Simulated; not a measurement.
# HgGd, PBE: a self-consistent calculation at fixed positions

Program: an electronic-structure code (development build), plane waves with its own PAW datasets. The cell is a known structure type with other elements put in, then strained and with its atoms displaced. It was generated, and needn't be a real material.

## Input

Lengths are in Å, energies in eV and positions fractional. Keys for the starting density, mixing and convergence are left out.

```yaml
crystal:
  lattice:
    - [4.0017, -0.005679, 0.010649]
    - [-0.005679, 3.971002, -0.015085]
    - [0.010649, -0.015085, 3.958652]
  atoms:
    - { symbol: Hg, position: [0.013941, 0.9791, 0.966071] }
    - { symbol: Gd, position: [0.518828, 0.501625, 0.507152] }
kpoints:
  mp_grid: { grid: [5, 5, 5], shift: [0.5, 0.5, 0.5] }
magnetization:
  spin_polarized: false
scf:
  occupations: { method: fermi_dirac, width: 0.011 }
  lower_state_search: "off"
hamiltonian:
  pseudopotentials: { kind: paw }
  xc: pbe
basis:
  ecutwfc: 420
```

## Result

- Free energy: -23139.3017 eV per cell, -11569.6508 eV per atom (its zero depends on the PAW datasets)
- Energy extrapolated to zero smearing: -23139.2995 eV per cell
- Valence electrons: 38
- k-points at the start of the run: 63
- Spin: not polarised

Electrons near each atom are the smooth valence density's integral over a sphere (radii in Å: Hg 1.40, Gd 1.40). The spheres may overlap, only waves up to 11 Å⁻¹ are summed, and the values aren't ionic charges.

| Atom | Electrons |
|---|---|
| Hg 1 | 18.57 |
| Gd 2 | 15.75 |

Long-wave Fourier components of the smooth valence density, as the integral over the cell of the density times exp(-iG·r), in electrons:

| h k l | d, Å | Re | Im |
|---|---|---|---|
| 1 0 0 | 4.002 | 2.39 | 0.19 |
| 0 1 0 | 3.971 | 2.23 | 2.12 |
| 0 0 1 | 3.958 | 2.03 | 3.79 |
| 1 -1 0 | 2.823 | 21.5 | -3.65 |
| 1 0 1 | 2.822 | 21.6 | -0.14 |
| 1 1 0 | 2.815 | 21.7 | -0.76 |
| 0 1 -1 | 2.814 | 21.7 | -0.62 |
| 1 0 -1 | 2.807 | 21.2 | -4.22 |
| 0 1 1 | 2.793 | 20.9 | 3.41 |
| 1 -1 1 | 2.308 | 1.32 | 1.20 |
| 1 1 -1 | 2.296 | 1.11 | -0.90 |
| 1 1 1 | 2.292 | 1.02 | 3.79 |
| 1 -1 -1 | 2.288 | 0.37 | -3.40 |
| 2 0 0 | 2.001 | 14.1 | -2.91 |

A later search on this cell and these settings reached a state 3.7 meV per atom lower, so the state above isn't the ground state. Spin polarisation was switched off, and a magnetic state may lie much lower.
